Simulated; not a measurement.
# ThAu2In, r2SCAN: a self-consistent calculation at fixed positions

Program: an electronic-structure code (development build), plane waves with its own PAW datasets. The cell is disordered. It was generated, and needn't be a real material.

## Input

Lengths are in Å, energies in eV and positions fractional. Keys for the starting density, mixing and convergence are left out.

```yaml
crystal:
  lattice:
    - [4.125636, 0.408123, 0.139744]
    - [-0.704761, 4.44114, -0.206642]
    - [-0.105931, 0.902191, 4.929754]
  atoms:
    - { symbol: Th, position: [0.74264, 0.433089, 0.503246] }
    - { symbol: Au, position: [0.328175, 0.409433, 0.014225] }
    - { symbol: Au, position: [0.274354, 0.871677, 0.262007] }
    - { symbol: In, position: [0.249862, 0.9427, 0.75209] }
kpoints:
  mp_grid: { grid: [4, 4, 4], shift: [0.5, 0.0, 0.5] }
magnetization:
  spin_polarized: false
scf:
  occupations: { method: fermi_dirac }
  lower_state_search: "off"
hamiltonian:
  pseudopotentials: { kind: paw }
  xc: r2scan
basis:
  ecutwfc: 500
```

## Result

- Free energy: -45183.7117 eV per cell, -11295.9279 eV per atom (its zero depends on the PAW datasets)
- Energy extrapolated to zero smearing: -45183.6674 eV per cell
- Valence electrons: 63
- k-points at the start of the run: 32
- Spin: not polarised

Electrons near each atom are the smooth valence density's integral over a sphere (radii in Å: Th 1.40, Au 1.40, In 1.40). The spheres may overlap, only waves up to 11 Å⁻¹ are summed, and the values aren't ionic charges.

| Atom | Electrons |
|---|---|
| Th 1 | 8.51 |
| Au 2 | 18.20 |
| Au 3 | 18.26 |
| In 4 | 11.93 |

Long-wave Fourier components of the smooth valence density, as its integral over the cell times exp(-iG·r), in electrons:

| h k l | d, Å | Re | Im |
|---|---|---|---|
| 0 0 1 | 4.963 | 7.09 | -6.54 |
| 0 1 0 | 4.450 | 0.79 | 3.48 |
| 1 0 0 | 4.138 | -9.43 | -30.5 |
| 0 1 1 | 3.567 | -1.15 | -5.98 |
| 1 0 1 | 3.240 | -10.8 | -11.9 |
| 1 -1 0 | 3.133 | -3.52 | -12.1 |
| 1 0 -1 | 3.119 | -0.20 | -16.1 |
| 0 1 -1 | 3.107 | -12.5 | -5.33 |
| 1 1 0 | 2.937 | 10.3 | -7.65 |
| 1 -1 -1 | 2.735 | 10.2 | 2.96 |
| 1 1 1 | 2.670 | -3.51 | 9.60 |
| 1 -1 1 | 2.572 | 11.1 | 12.8 |
| 0 0 2 | 2.481 | -3.84 | -0.15 |
| 1 1 -1 | 2.406 | -1.29 | 15.0 |

This state isn't known to be the ground state.
